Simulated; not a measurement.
# F6TiAg, r2SCAN +U: a self-consistent calculation at fixed positions

Program: an electronic-structure code (development build), plane waves with its own PAW datasets. The cell matches entry 1509334 of the Crystallography Open Database, at 0.971 times its volume per atom.

## Input

Lengths are in Å, energies in eV and positions fractional. Keys for the starting density, mixing and convergence are left out.

```yaml
crystal:
  lattice:
    - [5.11030114, 0.0, 0.0]
    - [-2.43654405, 4.49316296, 0.0]
    - [-0.12456854, -2.96816392, 4.77103063]
  atoms:
    - { symbol: F, position: [0.5802, 0.4397, 0.7236] }
    - { symbol: F, position: [0.4198, 0.5603, 0.2764] }
    - { symbol: Ti, position: [0.5, 0.0, 0.5] }
    - { symbol: F, position: [0.2685, 0.8775, 0.7277] }
    - { symbol: F, position: [0.7315, 0.1225, 0.2723] }
    - { symbol: F, position: [0.8632, 0.1258, 0.7329] }
    - { symbol: F, position: [0.1368, 0.8742, 0.2671] }
    - { symbol: Ag, position: [0.0, 0.0, 0.0] }
kpoints:
  mp_grid: { grid: [4, 5, 4], shift: [0.0, 0.0, 0.0] }
magnetization:
  spin_polarized: true
scf:
  occupations: { method: tetrahedron }
hamiltonian:
  pseudopotentials: { kind: paw }
  xc: r2scan
  hubbard:
    projectors: all-electron-ortho-atomic
    sites: [{ species: Ti, l: d, u_eff: 5.19 }]
basis:
  ecutwfc: 500
```

## Result

- Free energy: -14967.5469 eV per cell, -1870.9434 eV per atom (its zero depends on the PAW datasets)
- Valence electrons: 73
- k-points at the start of the run: 42
- Spin: collinear
- Total spin moment of the cell: about 1.0 μB

Electrons near each atom are the smooth valence density's integral over a sphere (radii in Å: F 0.96, Ti 1.40, Ag 1.40). The spheres may overlap, only waves up to 11 Å⁻¹ are summed, and the values aren't ionic charges. The spin moments are the program's own, from other spheres that don't overlap.

| Atom | Electrons | Spin moment, μB |
|---|---|---|
| F 1 | 6.78 | 0.01 |
| F 2 | 6.78 | 0.01 |
| Ti 3 | 12.35 | 0.01 |
| F 4 | 6.77 | 0.06 |
| F 5 | 6.77 | 0.06 |
| F 6 | 6.76 | 0.09 |
| F 7 | 6.76 | 0.09 |
| Ag 8 | 17.85 | 0.63 |

Eigenvalues of the Hubbard occupation matrices (spin up; spin down):

- Ti 3 3d: 0.12 0.14 0.14 0.24 0.26; 0.12 0.14 0.14 0.23 0.26

Long-wave Fourier components of the smooth valence density, as the integral over the cell of the density times exp(-iG·r), in electrons:

| h k l | d, Å | Re | Im |
|---|---|---|---|
| 0 0 1 | 4.771 | 1.27 | 0.00 |
| 0 1 -1 | 4.280 | 1.35 | 0.00 |
| 1 0 0 | 4.279 | 2.10 | 0.00 |
| 1 -1 0 | 4.211 | 3.70 | 0.00 |
| 0 1 0 | 3.815 | 28.3 | 0.00 |
| 1 0 -1 | 3.814 | 26.5 | 0.00 |
| 1 -1 1 | 3.724 | 27.1 | 0.00 |
| 0 1 -2 | 2.791 | 14.1 | 0.00 |
| 1 0 1 | 2.791 | 16.8 | 0.00 |
| 1 -1 -1 | 2.789 | 14.3 | 0.00 |
| 1 1 -1 | 2.614 | 5.41 | 0.00 |
| 1 -2 1 | 2.555 | 3.31 | 0.00 |
| 2 -1 0 | 2.554 | 2.03 | 0.00 |
| 0 1 1 | 2.421 | 8.11 | 0.00 |

This state isn't known to be the ground state.
